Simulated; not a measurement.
# V2O2Cl2, r2SCAN0: a self-consistent calculation at fixed positions

Program: an electronic-structure code (development build), plane waves with its own PAW datasets. The cell is a known structure type with other elements put in, at an estimated volume. It was generated, and needn't be a real material.

## Input

Lengths are in Å, energies in eV and positions fractional. Keys for the starting density, mixing and convergence are left out.

```yaml
crystal:
  lattice:
    - [3.699016, 0.0, 0.0]
    - [0.0, 3.311966, 0.0]
    - [0.0, 0.0, 8.255419]
  atoms:
    - { symbol: V, position: [0.25, 0.25, 0.104], spin: 2.0 }
    - { symbol: V, position: [0.75, 0.75, 0.896], spin: 2.0 }
    - { symbol: O, position: [0.25, 0.75, 0.963] }
    - { symbol: O, position: [0.75, 0.25, 0.037] }
    - { symbol: Cl, position: [0.25, 0.75, 0.328] }
    - { symbol: Cl, position: [0.75, 0.25, 0.672] }
kpoints:
  mp_grid: { grid: [3, 3, 1], shift: [0, 0, 0] }
magnetization:
  spin_polarized: true
scf:
  occupations: { method: cold, width: 0.1562 }
hamiltonian:
  pseudopotentials: { kind: paw }
  xc: r2scan0
basis:
  ecutwfc: 500
```

## Result

The hybrid ran on the mesh above. Its free energy and density were then corrected to a 5×5×2 mesh, by adding the change that an r2SCAN run showed between the two meshes.

- Free energy: -9142.9043 eV per cell, -1523.8174 eV per atom (its zero depends on the PAW datasets)
- Valence electrons: 52
- k-points at the start of the run: 4
- Spin: collinear
- Total spin moment of the cell: about 4.0 μB

Electrons near each atom are the smooth valence density's integral over a sphere (radii in Å: V 1.40, O 0.95, Cl 1.28). The spheres may overlap, only waves up to 11 Å⁻¹ are summed, and the values aren't ionic charges. The spin moments are the program's own, from other spheres that don't overlap.

| Atom | Electrons | Spin moment, μB |
|---|---|---|
| V 1 | 12.60 | 1.53 |
| V 2 | 12.60 | 1.53 |
| O 3 | 5.90 | 0.03 |
| O 4 | 5.90 | 0.03 |
| Cl 5 | 6.25 | 0.00 |
| Cl 6 | 6.25 | 0.00 |

Long-wave Fourier components of the smooth valence density, as its integral over the cell times exp(-iG·r), in electrons:

| h k l | d, Å | Re | Im |
|---|---|---|---|
| 0 0 1 | 8.255 | 24.2 | 0.00 |
| 0 0 2 | 4.128 | 8.99 | 0.00 |
| 1 0 1 | 3.376 | -15.7 | 0.00 |
| 1 0 -1 | 3.376 | 15.7 | 0.00 |
| 0 1 1 | 3.074 | -5.68 | 0.00 |
| 0 1 -1 | 3.074 | 5.68 | 0.00 |
| 1 0 2 | 2.755 | -6.14 | 0.00 |
| 1 0 -2 | 2.755 | 6.14 | 0.00 |
| 0 0 3 | 2.752 | 6.91 | 0.00 |
| 0 1 2 | 2.583 | -22.2 | 0.00 |
| 0 1 -2 | 2.583 | 22.2 | 0.00 |
| 1 1 0 | 2.467 | -1.33 | 0.00 |
| 1 -1 0 | 2.467 | 1.33 | 0.00 |
| 1 1 1 | 2.364 | -5.53 | 0.00 |

This state isn't known to be the ground state. A hybrid can settle in a wrong state on a partly filled d or f shell, so these values are doubtful.
